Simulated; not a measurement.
# Br2Ce2O2, a composed functional: a self-consistent calculation at fixed positions

Program: an electronic-structure code (development build), plane waves with its own PAW datasets. The cell is a known structure type with other elements put in, at an estimated volume. It was generated, and needn't be a real material.

## Input

Lengths are in Å, energies in eV and positions fractional. Keys for the starting density, mixing and convergence are left out.

```yaml
crystal:
  lattice:
    - [4.195005, 0.0, 0.0]
    - [0.0, 4.195005, 0.0]
    - [0.0, 0.0, 7.03561]
  atoms:
    - { symbol: Br, position: [0.25, 0.25, 0.6299] }
    - { symbol: Br, position: [0.75, 0.75, 0.3701] }
    - { symbol: Ce, position: [0.25, 0.25, 0.17482] }
    - { symbol: Ce, position: [0.75, 0.75, 0.82518] }
    - { symbol: O, position: [0.25, 0.75, 0.0] }
    - { symbol: O, position: [0.75, 0.25, 0.0] }
kpoints:
  mp_grid: { grid: [3, 3, 2], shift: [0, 0, 0] }
magnetization:
  spin_polarized: false
scf:
  occupations: { method: fermi_dirac }
hamiltonian:
  pseudopotentials: { kind: paw }
  xc:
    exchange: pbe
    correlation: pbe
    exx: { coeff: 0.248, omega: 0.202 }
total_charge: -1
basis:
  ecutwfc: 420
```

## Result

The hybrid ran on the mesh above. Its free energy and density were then corrected to a 4×4×3 mesh, by adding the change that a PBE run showed between the two meshes.

- Free energy: -19860.7639 eV per cell, -3310.1273 eV per atom (its zero depends on the PAW datasets)
- Valence electrons: 51
- k-points at the start of the run: 6
- Spin: not polarised

Electrons near each atom are the smooth valence density's integral over a sphere (radii in Å: Br 1.40, Ce 1.40, O 0.95). The spheres may overlap, only waves up to 11 Å⁻¹ are summed, and the values aren't ionic charges.

| Atom | Electrons |
|---|---|
| Br 1 | 6.24 |
| Br 2 | 6.24 |
| Ce 3 | 9.43 |
| Ce 4 | 9.43 |
| O 5 | 5.74 |
| O 6 | 5.74 |

Long-wave Fourier components of the smooth valence density, as its integral over the cell times exp(-iG·r), in electrons:

| h k l | d, Å | Re | Im |
|---|---|---|---|
| 0 0 1 | 7.036 | 12.3 | 0.00 |
| 0 1 1 | 3.603 | -5.19 | 0.00 |
| 0 1 -1 | 3.603 | 5.19 | 0.00 |
| 1 0 1 | 3.603 | -5.19 | 0.00 |
| 1 0 -1 | 3.603 | 5.19 | 0.00 |
| 0 0 2 | 3.518 | 2.50 | 0.00 |
| 1 1 0 | 2.966 | -5.55 | 0.00 |
| 1 -1 0 | 2.966 | 5.55 | 0.00 |
| 1 1 1 | 2.733 | 8.31 | 0.00 |
| 1 1 -1 | 2.733 | 8.31 | 0.00 |
| 1 -1 1 | 2.733 | -8.31 | 0.00 |
| 1 -1 -1 | 2.733 | -8.31 | 0.00 |
| 0 1 2 | 2.696 | -10.9 | 0.00 |
| 0 1 -2 | 2.696 | 10.9 | 0.00 |

A later search on this cell and these settings reached a lower state, so the state above isn't the ground state.
